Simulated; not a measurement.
# Tl2Ba3Cl2O5, a composed functional: a self-consistent calculation at fixed positions

Program: an electronic-structure code (development build), plane waves with its own PAW datasets. The cell is a slab in vacuum. It was generated, and needn't be a real material.

## Input

Lengths are in Å, energies in eV and positions fractional. Keys for the starting density, mixing and convergence are left out.

```yaml
crystal:
  lattice:
    - [12.871805, 0.0, 0.0]
    - [1.125856, 4.327691, 0.0]
    - [0.0, 0.0, 20.80765473]
  atoms:
    - { symbol: Tl, position: [0.166379, 0.408463, 0.40850351] }
    - { symbol: Tl, position: [0.789197, 0.520247, 0.57867786] }
    - { symbol: Ba, position: [0.980101, 0.957118, 0.48793633] }
    - { symbol: Ba, position: [0.298611, 0.796997, 0.52652615] }
    - { symbol: Ba, position: [0.657086, 0.15463, 0.46897019] }
    - { symbol: Cl, position: [0.409603, 0.273078, 0.43496639] }
    - { symbol: Cl, position: [0.5449, 0.681061, 0.54997788] }
    - { symbol: O, position: [0.95835, 0.449057, 0.59149649] }
    - { symbol: O, position: [0.177367, 0.901032, 0.41126691] }
    - { symbol: O, position: [0.158315, 0.382505, 0.51257256] }
    - { symbol: O, position: [0.780277, 0.047627, 0.57320596] }
    - { symbol: O, position: [0.798614, 0.578924, 0.47470857] }
kpoints:
  mp_grid: { grid: [2, 4, 1], shift: [0.5, 0.5, 0.0] }
magnetization:
  spin_polarized: false
scf:
  occupations: { method: fermi_dirac }
  lower_state_search: "off"
hamiltonian:
  pseudopotentials: { kind: paw }
  xc: { exchange: { slater: 0.76, b88: 0.24 }, correlation: pbe }
efield:
  axis: 3
  dipole_correction: true
basis:
  ecutwfc: 420
```

## Result

- Free energy: -44486.1594 eV per cell, -3707.1800 eV per atom (its zero depends on the PAW datasets)
- Energy extrapolated to zero smearing: -44486.0351 eV per cell
- Valence electrons: 100
- k-points at the start of the run: 4
- Spin: not polarised

Electrons near each atom are the smooth valence density's integral over a sphere (radii in Å: Tl 1.40, Ba 1.40, Cl 1.28, O 0.95). The spheres may overlap, only waves up to 11 Å⁻¹ are summed, and the values aren't ionic charges.

| Atom | Electrons |
|---|---|
| Tl 1 | 11.31 |
| Tl 2 | 11.36 |
| Ba 3 | 7.27 |
| Ba 4 | 7.31 |
| Ba 5 | 7.35 |
| Cl 6 | 6.15 |
| Cl 7 | 6.17 |
| O 8 | 5.35 |
| O 9 | 5.44 |
| O 10 | 5.45 |
| O 11 | 5.47 |
| O 12 | 5.46 |

Long-wave Fourier components of the smooth valence density, as its integral over the cell times exp(-iG·r), in electrons:

| h k l | d, Å | Re | Im |
|---|---|---|---|
| 0 0 1 | 20.808 | -91.1 | -0.16 |
| 1 0 0 | 12.457 | 13.0 | 2.34 |
| 1 0 1 | 10.688 | -26.5 | -2.17 |
| 1 0 -1 | 10.688 | 4.71 | -3.24 |
| 0 0 2 | 10.404 | 67.3 | -0.23 |
| 1 0 2 | 7.985 | 31.0 | 2.54 |
| 1 0 -2 | 7.985 | -19.6 | 4.36 |
| 0 0 3 | 6.936 | -36.7 | 1.25 |
| 2 0 0 | 6.229 | -19.9 | -4.33 |
| 1 0 3 | 6.060 | -25.4 | -2.78 |
| 1 0 -3 | 6.060 | 26.1 | -4.68 |
| 2 0 1 | 5.967 | 7.78 | 4.60 |
| 2 0 -1 | 5.967 | 27.7 | 2.66 |
| 2 0 2 | 5.344 | 4.02 | -3.06 |

This state isn't known to be the ground state.
